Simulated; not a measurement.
# Na2Au2O4, r2SCAN: a self-consistent calculation at fixed positions

Program: an electronic-structure code (development build), plane waves with its own PAW datasets. The cell matches entry 8101055 of the Crystallography Open Database, at 0.975 times its volume per atom.

## Input

Lengths are in Å, energies in eV and positions fractional. Keys for the starting density, mixing and convergence are left out.

```yaml
crystal:
  lattice:
    - [1.93121461, 5.63807981, 0.0]
    - [1.93121461, -5.63807981, 0.0]
    - [0.0, 0.0, -5.63659258]
  atoms:
    - { symbol: Na, position: [0.312, 0.688, 0.75] }
    - { symbol: Na, position: [0.688, 0.312, 0.25] }
    - { symbol: Au, position: [0.984, 0.016, 0.75] }
    - { symbol: Au, position: [0.016, 0.984, 0.25] }
    - { symbol: O, position: [0.118, 0.882, 0.0] }
    - { symbol: O, position: [0.882, 0.118, 0.5] }
    - { symbol: O, position: [0.882, 0.118, 0.0] }
    - { symbol: O, position: [0.118, 0.882, 0.5] }
kpoints:
  mp_grid: { grid: [5, 5, 3], shift: [0.0, 0.0, 0.5] }
magnetization:
  spin_polarized: false
scf:
  occupations: { method: fermi_dirac }
  lower_state_search: "off"
hamiltonian:
  pseudopotentials: { kind: paw }
  xc: r2scan
basis:
  ecutwfc: 500
```

## Result

- Free energy: -31572.4398 eV per cell, -3946.5550 eV per atom (its zero depends on the PAW datasets)
- Energy extrapolated to zero smearing: -31572.4398 eV per cell
- Valence electrons: 80
- k-points at the start of the run: 18
- Spin: not polarised

Electrons near each atom are the smooth valence density's integral over a sphere (radii in Å: Na 1.40, Au 1.40, O 0.95). The spheres may overlap, only waves up to 11 Å⁻¹ are summed, and the values aren't ionic charges.

| Atom | Electrons |
|---|---|
| Na 1 | 8.32 |
| Na 2 | 8.32 |
| Au 3 | 18.79 |
| Au 4 | 18.79 |
| O 5 | 5.78 |
| O 6 | 5.78 |
| O 7 | 5.78 |
| O 8 | 5.78 |

Long-wave Fourier components of the smooth valence density, as the integral over the cell of the density times exp(-iG·r), in electrons:

| h k l | d, Å | Re | Im |
|---|---|---|---|
| 1 -1 0 | 5.638 | 22.3 | 0.00 |
| 1 -1 1 | 3.986 | -15.9 | 0.00 |
| 1 -1 -1 | 3.986 | 15.9 | 0.00 |
| 0 1 0 | 3.654 | 35.7 | 0.00 |
| 1 0 0 | 3.654 | 35.7 | 0.00 |
| 0 1 1 | 3.066 | -10.1 | 0.00 |
| 0 1 -1 | 3.066 | 10.1 | 0.00 |
| 1 0 1 | 3.066 | 10.1 | 0.00 |
| 1 0 -1 | 3.066 | -10.1 | 0.00 |
| 2 -2 0 | 2.819 | 3.31 | 0.00 |
| 0 0 2 | 2.818 | -17.6 | 0.00 |
| 1 -2 0 | 2.694 | 21.5 | 0.00 |
| 2 -1 0 | 2.694 | 21.5 | 0.00 |
| 2 -2 1 | 2.521 | 4.60 | 0.00 |

This state isn't known to be the ground state.
